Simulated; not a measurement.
# Al2H6SrSe, a composed functional: a self-consistent calculation at fixed positions

Program: an electronic-structure code (development build), plane waves with its own PAW datasets. The cell is a stack of two films. It was generated, and needn't be a real material.

## Input

Lengths are in Å, energies in eV and positions fractional. Keys for the starting density, mixing and convergence are left out.

```yaml
crystal:
  lattice:
    - [4.515855, -0.018201, -0.008581]
    - [-2.274288, 4.120419, -0.004025]
    - [-0.015483, -0.01669, 8.257815]
  atoms:
    - { symbol: Al, position: [0.105799, 0.688602, 0.33217] }
    - { symbol: Al, position: [0.45496, 0.336419, 0.081346] }
    - { symbol: H, position: [0.664924, 0.455572, 0.258964] }
    - { symbol: H, position: [0.059148, 0.326366, 0.439875] }
    - { symbol: H, position: [0.193282, 0.523549, 0.130761] }
    - { symbol: H, position: [0.519261, 0.872161, 0.381761] }
    - { symbol: H, position: [0.118057, 0.975048, 0.190452] }
    - { symbol: H, position: [0.609378, 0.092103, 0.026107] }
    - { symbol: Sr, position: [0.082853, 0.517463, 0.648939] }
    - { symbol: Se, position: [0.756573, 0.855467, 0.868292] }
kpoints:
  mp_grid: { grid: [5, 5, 2], shift: [0.0, 0.0, 0.0] }
magnetization:
  spin_polarized: false
scf:
  occupations: { method: fermi_dirac }
  lower_state_search: "off"
hamiltonian:
  pseudopotentials: { kind: paw }
  xc: { exchange: rpbe, correlation: lyp }
basis:
  ecutwfc: 420
```

## Result

- Free energy: -10202.8979 eV per cell, -1020.2898 eV per atom (its zero depends on the PAW datasets)
- Energy extrapolated to zero smearing: -10202.8782 eV per cell
- Valence electrons: 38
- k-points at the start of the run: 26
- Spin: not polarised

Electrons near each atom are the smooth valence density's integral over a sphere (radii in Å: Al 1.40, H 0.66, Sr 1.40, Se 1.40). The spheres may overlap, only waves up to 11 Å⁻¹ are summed, and the values aren't ionic charges.

| Atom | Electrons |
|---|---|
| Al 1 | 2.20 |
| Al 2 | 2.10 |
| H 3 | 0.73 |
| H 4 | 0.73 |
| H 5 | 0.68 |
| H 6 | 0.67 |
| H 7 | 0.71 |
| H 8 | 0.67 |
| Sr 9 | 8.13 |
| Se 10 | 15.00 |

Long-wave Fourier components of the smooth valence density, as its integral over the cell times exp(-iG·r), in electrons:

| h k l | d, Å | Re | Im |
|---|---|---|---|
| 0 0 1 | 8.258 | 6.34 | 11.1 |
| 0 0 2 | 4.129 | -3.14 | 6.94 |
| 0 1 0 | 4.111 | 0.82 | 10.4 |
| 1 -1 0 | 3.972 | 3.36 | 9.58 |
| 1 0 0 | 3.945 | 5.41 | 8.35 |
| 0 1 -1 | 3.686 | 16.1 | 3.27 |
| 0 1 1 | 3.674 | 1.26 | 6.85 |
| 1 -1 -1 | 3.581 | 17.9 | -1.61 |
| 1 -1 1 | 3.577 | 2.40 | 5.68 |
| 1 0 -1 | 3.567 | 3.81 | 5.72 |
| 1 0 1 | 3.552 | -11.5 | 13.9 |
| 0 1 -2 | 2.919 | 9.78 | -13.1 |
| 0 1 2 | 2.907 | -7.28 | 9.00 |
| 1 -1 -2 | 2.864 | 4.52 | -10.9 |

This state isn't known to be the ground state.
